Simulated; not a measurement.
# Li3Cu2Ce, PBE: a self-consistent calculation at fixed positions

Program: an electronic-structure code (development build), plane waves with its own PAW datasets. The cell is a known structure type with other elements put in, at an estimated volume. It was generated, and needn't be a real material.

## Input

Lengths are in Å, energies in eV and positions fractional. Keys for the starting density, mixing and convergence are left out.

```yaml
crystal:
  lattice:
    - [2.52282098, 4.36965203, 0.0]
    - [-2.52282098, 4.36965203, 0.0]
    - [0.0, 0.0, 4.0277665]
  atoms:
    - { symbol: Li, position: [0.5, 0.5, 0.5] }
    - { symbol: Li, position: [0.5, 0.0, 0.5] }
    - { symbol: Li, position: [0.0, 0.5, 0.5] }
    - { symbol: Cu, position: [0.3333, 0.3334, 0.0], spin: 1.0 }
    - { symbol: Cu, position: [0.6666, 0.6667, 0.0], spin: 1.0 }
    - { symbol: Ce, position: [0.0, 0.0, 0.0], spin: 1.0 }
kpoints:
  mp_grid: { grid: [4, 4, 5], shift: [0.0, 0.0, 0.0] }
magnetization:
  spin_polarized: true
scf:
  occupations: { method: fermi_dirac, width: 0.0802 }
  lower_state_search: "off"
hamiltonian:
  pseudopotentials: { kind: paw }
  xc: pbe
basis:
  ecutwfc: 420
```

## Result

- Free energy: -20439.5278 eV per cell, -3406.5880 eV per atom (its zero depends on the PAW datasets)
- Energy extrapolated to zero smearing: -20439.4467 eV per cell
- Valence electrons: 59
- k-points at the start of the run: 21
- Spin: collinear
- Total spin moment of the cell: about 0.6 μB

Electrons near each atom are the smooth valence density's integral over a sphere (radii in Å: Li 1.40, Cu 1.40, Ce 1.40). The spheres may overlap, only waves up to 11 Å⁻¹ are summed, and the values aren't ionic charges. The spin moments are the program's own, from other spheres that don't overlap.

| Atom | Electrons | Spin moment, μB |
|---|---|---|
| Li 1 | 3.16 | 0.00 |
| Li 2 | 3.16 | 0.00 |
| Li 3 | 3.16 | 0.00 |
| Cu 4 | 18.62 | 0.00 |
| Cu 5 | 18.62 | 0.00 |
| Ce 6 | 9.43 | 0.50 |

Long-wave Fourier components of the smooth valence density, as its integral over the cell times exp(-iG·r), in electrons:

| h k l | d, Å | Re | Im |
|---|---|---|---|
| 0 1 0 | 4.370 | -11.6 | 0.01 |
| 1 0 0 | 4.370 | -11.6 | -0.01 |
| 1 1 0 | 4.370 | -11.6 | 0.00 |
| 0 0 1 | 4.028 | 32.7 | 0.00 |
| 0 1 1 | 2.962 | -8.14 | 0.00 |
| 0 1 -1 | 2.962 | -8.14 | 0.00 |
| 1 0 1 | 2.962 | -8.14 | 0.00 |
| 1 0 -1 | 2.962 | -8.14 | 0.00 |
| 1 1 1 | 2.962 | -8.14 | 0.00 |
| 1 1 -1 | 2.962 | -8.14 | 0.00 |
| 1 -1 0 | 2.523 | 28.1 | 0.02 |
| 1 2 0 | 2.523 | 28.1 | -0.01 |
| 2 1 0 | 2.523 | 28.1 | 0.01 |
| 0 2 0 | 2.185 | -5.19 | 0.01 |

This state isn't known to be the ground state. An open f shell has many self-consistent states, and a run often ends in a higher one.
